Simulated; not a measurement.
# TaNiN2, PBE: a self-consistent calculation at fixed positions

Program: an electronic-structure code (development build), plane waves with its own PAW datasets. The cell is a known structure type with other elements put in, at an estimated volume. It was generated, and needn't be a real material.

## Input

Lengths are in Å, energies in eV and positions fractional. Keys for the starting density, mixing and convergence are left out.

```yaml
crystal:
  lattice:
    - [3.1113607, 0.0, 0.0]
    - [-1.55568085, 2.69452156, 0.0]
    - [0.0, -1.79634502, 5.76700114]
  atoms:
    - { symbol: Ta, position: [0.5, 0.0, 0.5] }
    - { symbol: Ni, position: [0.0, 0.0, 0.0], spin: 2, spin_axis: [1.0, 0.0, 0.0] }
    - { symbol: "N", position: [0.119, 0.238, 0.357] }
    - { symbol: "N", position: [0.881, 0.762, 0.643] }
kpoints:
  mp_grid: { grid: [7, 7, 3], shift: [0.0, 0.0, 0.0] }
magnetization:
  noncollinear: true
  spin_orbit: false
  spin_spiral: { q: [0.0, 0.0, 0.0] }
scf:
  occupations: { method: fermi_dirac }
hamiltonian:
  pseudopotentials: { kind: paw }
  xc: pbe
basis:
  ecutwfc: 420
```

## Result

- Free energy: -16539.9604 eV per cell, -4134.9901 eV per atom (its zero depends on the PAW datasets)
- Energy extrapolated to zero smearing: -16539.9146 eV per cell
- Valence electrons: 41
- k-points at the start of the run: 44
- Spin: spinor wavefunctions

Electrons near each atom are the smooth valence density's integral over a sphere (radii in Å: Ta 1.40, Ni 1.38, N 1.02). The spheres may overlap, only waves up to 11 Å⁻¹ are summed, and the values aren't ionic charges. The spin moments are the program's own, under a smooth weight round each atom that overlaps its neighbours', so an atom can show some of a neighbour's spin and they needn't add up to the total. Each is in the spiral's frame at its atom.

| Atom | Electrons | Spin moment (x, y, z), μB |
|---|---|---|
| Ta 1 | 12.35 | 0.01, 0.00, 0.00 |
| Ni 2 | 17.31 | 0.81, 0.00, 0.00 |
| N 3 | 5.25 | 0.06, 0.00, 0.00 |
| N 4 | 5.25 | 0.06, 0.00, 0.00 |

Long-wave Fourier components of the smooth valence density, as its integral over the cell times exp(-iG·r), in electrons:

| h k l | d, Å | Re | Im |
|---|---|---|---|
| 0 0 1 | 5.767 | 0.36 | 0.00 |
| 0 0 2 | 2.884 | 18.1 | 0.00 |
| 1 0 0 | 2.662 | 11.7 | 0.00 |
| 0 1 -1 | 2.662 | 11.7 | 0.00 |
| 1 -1 0 | 2.662 | 11.7 | 0.00 |
| 0 1 0 | 2.573 | 18.2 | 0.00 |
| 1 0 -1 | 2.573 | 18.2 | 0.00 |
| 1 -1 1 | 2.573 | 18.2 | 0.00 |
| 1 0 1 | 2.287 | 10.9 | 0.00 |
| 1 -1 -1 | 2.287 | 10.9 | 0.00 |
| 0 1 -2 | 2.287 | 10.9 | 0.00 |
| 0 1 1 | 2.126 | 3.15 | 0.00 |
| 1 0 -2 | 2.126 | 3.15 | 0.00 |
| 1 -1 2 | 2.126 | 3.15 | 0.00 |

This state isn't known to be the ground state.
